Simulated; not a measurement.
# Cu2S8Ir4, a composed functional: a self-consistent calculation at fixed positions

Program: an electronic-structure code (development build), plane waves with its own PAW datasets. The cell is a crystal's, with a point defect. It was generated, and needn't be a real material.

## Input

Lengths are in Å, energies in eV and positions fractional. Keys for the starting density, mixing and convergence are left out.

```yaml
crystal:
  lattice:
    - [0.121251, 4.96535, 4.892005]
    - [4.962737, 0.048086, 4.965169]
    - [5.051424, 5.127201, -0.040601]
  atoms:
    - { symbol: Cu, position: [0.994356, 0.007836, 0.001516] }
    - { symbol: Cu, position: [0.248046, 0.246668, 0.255874] }
    - { symbol: S, position: [0.622171, 0.628707, 0.63024] }
    - { symbol: Ir, position: [0.127806, 0.62381, 0.627166] }
    - { symbol: Ir, position: [0.618142, 0.632794, 0.12342] }
    - { symbol: Ir, position: [0.620623, 0.129874, 0.628279] }
    - { symbol: S, position: [0.391692, 0.380278, 0.385175] }
    - { symbol: S, position: [0.409498, 0.855687, 0.861988] }
    - { symbol: S, position: [0.385628, 0.380186, 0.848903] }
    - { symbol: S, position: [0.860206, 0.405595, 0.872546] }
    - { symbol: Ir, position: [0.848519, 0.386962, 0.385876] }
    - { symbol: S, position: [0.865535, 0.866829, 0.866186] }
    - { symbol: S, position: [0.384348, 0.847313, 0.382818] }
    - { symbol: S, position: [0.862124, 0.866501, 0.411557] }
kpoints:
  mp_grid: { grid: [3, 3, 3], shift: [0.0, 0.0, 0.5] }
magnetization:
  spin_polarized: false
scf:
  occupations: { method: fermi_dirac }
  lower_state_search: "off"
hamiltonian:
  pseudopotentials: { kind: paw }
  xc: { exchange: rpbe, correlation: lyp }
total_charge: -2
basis:
  ecutwfc: 420
```

## Result

- Free energy: -68227.8465 eV per cell, -4873.4176 eV per atom (its zero depends on the PAW datasets)
- Energy extrapolated to zero smearing: -68227.8208 eV per cell
- Valence electrons: 156
- k-points at the start of the run: 14
- Spin: not polarised

Electrons near each atom are the smooth valence density's integral over a sphere (radii in Å: Cu 1.40, S 1.32, Ir 1.40). The spheres may overlap, only waves up to 11 Å⁻¹ are summed, and the values aren't ionic charges.

| Atom | Electrons |
|---|---|
| Cu 1 | 18.75 |
| Cu 2 | 19.03 |
| S 3 | 5.57 |
| Ir 4 | 16.29 |
| Ir 5 | 16.39 |
| Ir 6 | 16.43 |
| S 7 | 5.66 |
| S 8 | 5.68 |
| S 9 | 5.60 |
| S 10 | 5.61 |
| Ir 11 | 16.34 |
| S 12 | 5.65 |
| S 13 | 5.62 |
| S 14 | 5.58 |

Long-wave Fourier components of the smooth valence density, as its integral over the cell times exp(-iG·r), in electrons:

| h k l | d, Å | Re | Im |
|---|---|---|---|
| 0 0 1 | 5.851 | -6.05 | -7.46 |
| 1 1 1 | 5.789 | -19.9 | -5.70 |
| 0 1 0 | 5.716 | -5.44 | -8.57 |
| 1 0 0 | 5.604 | 6.12 | 6.46 |
| 1 0 1 | 5.018 | 0.50 | 0.82 |
| 1 1 0 | 4.948 | 0.96 | -0.87 |
| 0 1 1 | 4.943 | 1.54 | 18.1 |
| 1 1 2 | 3.598 | 48.3 | -2.06 |
| 0 1 -1 | 3.564 | 31.6 | 1.17 |
| 1 2 1 | 3.510 | 47.7 | -0.86 |
| 1 0 -1 | 3.484 | 15.3 | -0.05 |
| 2 1 1 | 3.483 | 31.4 | 0.25 |
| 1 -1 0 | 3.449 | 15.2 | -0.10 |
| 1 0 2 | 3.071 | 18.5 | 29.5 |

This state isn't known to be the ground state.
